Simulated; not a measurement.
# Y2As2O8, a composed functional: a self-consistent calculation at fixed positions

Program: an electronic-structure code (development build), plane waves with its own PAW datasets. The cell is strained, with displaced atoms. It was generated, and needn't be a real material.

## Input

Lengths are in Å, energies in eV and positions fractional. Keys for the starting density, mixing and convergence are left out.

```yaml
crystal:
  lattice:
    - [-3.408462, 3.383447, 3.13189]
    - [3.35375, -3.378532, 3.066356]
    - [3.579721, 3.549791, -3.126488]
  atoms:
    - { symbol: "Y", position: [0.997005, 0.992702, 0.002062] }
    - { symbol: "Y", position: [0.759278, 0.249073, 0.506858] }
    - { symbol: As, position: [0.498552, 0.497522, 0.99215] }
    - { symbol: As, position: [0.245619, 0.743232, 0.500923] }
    - { symbol: O, position: [0.473321, 0.310304, 0.178435] }
    - { symbol: O, position: [0.052889, 0.37489, 0.326182] }
    - { symbol: O, position: [0.128107, 0.31108, 0.832605] }
    - { symbol: O, position: [0.051927, 0.717189, 0.670591] }
    - { symbol: O, position: [0.276115, 0.954338, 0.312991] }
    - { symbol: O, position: [0.695002, 0.521534, 0.821264] }
    - { symbol: O, position: [0.622555, 0.944208, 0.673344] }
    - { symbol: O, position: [0.698837, 0.871212, 0.171115] }
kpoints:
  mp_grid: { grid: [4, 4, 4], shift: [0.0, 0.5, 0.5] }
magnetization:
  spin_polarized: false
scf:
  occupations: { method: fermi_dirac }
  lower_state_search: "off"
hamiltonian:
  pseudopotentials: { kind: paw }
  xc: { exchange: { pbe: 0.66, rpbe: 0.34 }, correlation: lda }
basis:
  ecutwfc: 420
```

## Result

- Free energy: -22193.1369 eV per cell, -1849.4281 eV per atom (its zero depends on the PAW datasets)
- Energy extrapolated to zero smearing: -22193.1369 eV per cell
- Valence electrons: 100
- k-points at the start of the run: 32
- Spin: not polarised

Electrons near each atom are the smooth valence density's integral over a sphere (radii in Å: Y 1.40, As 1.40, O 0.95). The spheres may overlap, only waves up to 11 Å⁻¹ are summed, and the values aren't ionic charges.

| Atom | Electrons |
|---|---|
| Y 1 | 9.23 |
| Y 2 | 9.21 |
| As 3 | 16.41 |
| As 4 | 16.17 |
| O 5 | 5.83 |
| O 6 | 5.88 |
| O 7 | 5.87 |
| O 8 | 5.88 |
| O 9 | 5.78 |
| O 10 | 5.87 |
| O 11 | 5.84 |
| O 12 | 5.87 |

Long-wave Fourier components of the smooth valence density, as the integral over the cell of the density times exp(-iG·r), in electrons:

| h k l | d, Å | Re | Im |
|---|---|---|---|
| 0 0 1 | 5.024 | 0.29 | 0.56 |
| 1 -1 0 | 4.781 | 0.26 | 0.91 |
| 1 0 -1 | 4.659 | -3.82 | 4.12 |
| 1 0 0 | 4.624 | -3.31 | -4.02 |
| 0 1 -1 | 4.614 | -3.02 | -2.32 |
| 0 1 0 | 4.579 | -5.18 | 4.01 |
| 1 -1 1 | 3.463 | 41.2 | -1.18 |
| 1 -1 -1 | 3.463 | 41.9 | 0.06 |
| 1 1 -1 | 3.099 | 0.47 | -0.65 |
| 1 0 -2 | 2.833 | -11.7 | -11.3 |
| 0 1 -2 | 2.823 | -13.6 | 14.0 |
| 1 0 1 | 2.809 | -13.6 | 11.6 |
| 0 1 1 | 2.799 | -12.0 | -13.4 |
| 2 -1 -1 | 2.746 | -11.6 | -11.8 |

This state isn't known to be the ground state.
